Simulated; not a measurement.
# Nb2Al6, r2SCAN with spin-orbit coupling: a self-consistent calculation at fixed positions

Program: an electronic-structure code (development build), plane waves with its own PAW datasets. The cell is a known structure type with other elements put in, at an estimated volume. It was generated, and needn't be a real material.

## Input

Lengths are in Å, energies in eV and positions fractional. Keys for the starting density, mixing and convergence are left out.

```yaml
crystal:
  lattice:
    - [4.139155, 4.139155, 0.0]
    - [0.0, 4.139155, 4.139155]
    - [4.139155, 0.0, 4.139155]
  atoms:
    - { symbol: Nb, position: [0.0, 0.0, 0.0], spin: 1, spin_axis: [0.70711, 0.0, 0.70711] }
    - { symbol: Nb, position: [0.5, 0.5, 0.5], spin: 1, spin_axis: [0.70711, 0.0, 0.70711] }
    - { symbol: Al, position: [0.0, 0.5, 0.0] }
    - { symbol: Al, position: [0.5, 0.0, 0.5] }
    - { symbol: Al, position: [0.0, 0.0, 0.5] }
    - { symbol: Al, position: [0.5, 0.5, 0.0] }
    - { symbol: Al, position: [0.0, 0.5, 0.5] }
    - { symbol: Al, position: [0.5, 0.0, 0.0] }
kpoints:
  mp_grid: { grid: [4, 4, 4], shift: [0.0, 0.0, 0.0] }
magnetization:
  noncollinear: true
  spin_orbit: true
scf:
  occupations: { method: fermi_dirac, width: 0.0998 }
hamiltonian:
  pseudopotentials: { kind: paw_fr }
  xc: r2scan
basis:
  ecutwfc: 500
```

## Result

- Free energy: -12359.8757 eV per cell, -1544.9845 eV per atom (its zero depends on the PAW datasets)
- Energy extrapolated to zero smearing: -12359.7845 eV per cell
- Valence electrons: 44
- k-points at the start of the run: 18
- Spin: spinor wavefunctions, with every site's spin moment under 0.01 μB

Electrons near each atom are the smooth valence density's integral over a sphere (radii in Å: Nb 1.40, Al 1.40). The spheres may overlap, only waves up to 11 Å⁻¹ are summed, and the values aren't ionic charges.

| Atom | Electrons |
|---|---|
| Nb 1 | 11.27 |
| Nb 2 | 11.27 |
| Al 3 | 2.09 |
| Al 4 | 2.09 |
| Al 5 | 2.09 |
| Al 6 | 2.09 |
| Al 7 | 2.09 |
| Al 8 | 2.09 |

Long-wave Fourier components of the smooth valence density, as the integral over the cell of the density times exp(-iG·r), in electrons:

| h k l | d, Å | Re | Im |
|---|---|---|---|
| 0 1 1 | 4.139 | 15.5 | 0.00 |
| 1 0 1 | 4.139 | 15.5 | 0.00 |
| 1 1 0 | 4.139 | 15.5 | 0.00 |
| 0 1 -1 | 2.927 | 12.2 | 0.00 |
| 1 0 -1 | 2.927 | 12.2 | 0.00 |
| 1 1 2 | 2.927 | 12.2 | 0.00 |
| 1 2 1 | 2.927 | 12.2 | 0.00 |
| 1 -1 0 | 2.927 | 12.2 | 0.00 |
| 2 1 1 | 2.927 | 12.2 | 0.00 |
| 0 0 2 | 2.390 | 10.1 | 0.00 |
| 0 2 0 | 2.390 | 10.1 | 0.00 |
| 2 0 0 | 2.390 | 10.1 | 0.00 |
| 2 2 2 | 2.390 | 10.1 | 0.00 |
| 0 2 2 | 2.070 | 6.96 | 0.00 |

This state isn't known to be the ground state.
